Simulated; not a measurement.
# Ni, revPBE0: a self-consistent calculation at fixed positions

Program: an electronic-structure code (development build), plane waves with its own PAW datasets. The system is an isolated atom, molecule or cluster in a periodic box.

## Input

Lengths are in Å, energies in eV and positions fractional. Keys for the starting density, mixing and convergence are left out.

```yaml
crystal:
  lattice:
    - [10.230719, 0.0, 0.0]
    - [0.0, 10.230719, 0.0]
    - [0.0, 0.0, 10.230719]
  atoms:
    - { symbol: Ni, position: [0.5, 0.5, 0.5], spin: 2.0 }
kpoints:
  mp_grid: { grid: [1, 1, 1], shift: [0, 0, 0] }
magnetization:
  spin_polarized: true
scf:
  occupations: { method: fermi_dirac }
hamiltonian:
  pseudopotentials: { kind: paw }
  xc: revpbe0
basis:
  ecutwfc: 420
```

## Result

- Free energy: -5837.5783 eV per cell, -5837.5783 eV per atom (its zero depends on the PAW datasets)
- Energy extrapolated to zero smearing: -5837.5783 eV per cell
- Valence electrons: 18
- k-points at the start of the run: 1
- Spin: collinear
- Total spin moment of the cell: about 2.0 μB

Electrons near each atom are the smooth valence density's integral over a sphere (radii in Å: Ni 1.38). The spheres may overlap, only waves up to 11 Å⁻¹ are summed, and the values aren't ionic charges. The spin moments are the program's own, from other spheres that don't overlap.

| Atom | Electrons | Spin moment, μB |
|---|---|---|
| Ni 1 | 16.85 | 2.00 |

Long-wave Fourier components of the smooth valence density, as its integral over the cell times exp(-iG·r), in electrons:

| h k l | d, Å | Re | Im |
|---|---|---|---|
| 0 0 1 | 10.231 | -17.5 | 0.00 |
| 0 1 0 | 10.231 | -17.5 | 0.00 |
| 1 0 0 | 10.231 | -17.5 | 0.00 |
| 0 1 1 | 7.234 | 17.0 | 0.00 |
| 0 1 -1 | 7.234 | 17.0 | 0.00 |
| 1 0 1 | 7.234 | 17.0 | 0.00 |
| 1 0 -1 | 7.234 | 17.0 | 0.00 |
| 1 1 0 | 7.234 | 17.0 | 0.00 |
| 1 -1 0 | 7.234 | 17.0 | 0.00 |
| 1 1 1 | 5.907 | -16.6 | 0.00 |
| 1 1 -1 | 5.907 | -16.5 | 0.00 |
| 1 -1 1 | 5.907 | -16.5 | 0.00 |
| 1 -1 -1 | 5.907 | -16.5 | 0.00 |
| 0 0 2 | 5.115 | 16.1 | 0.00 |

This state isn't known to be the ground state.
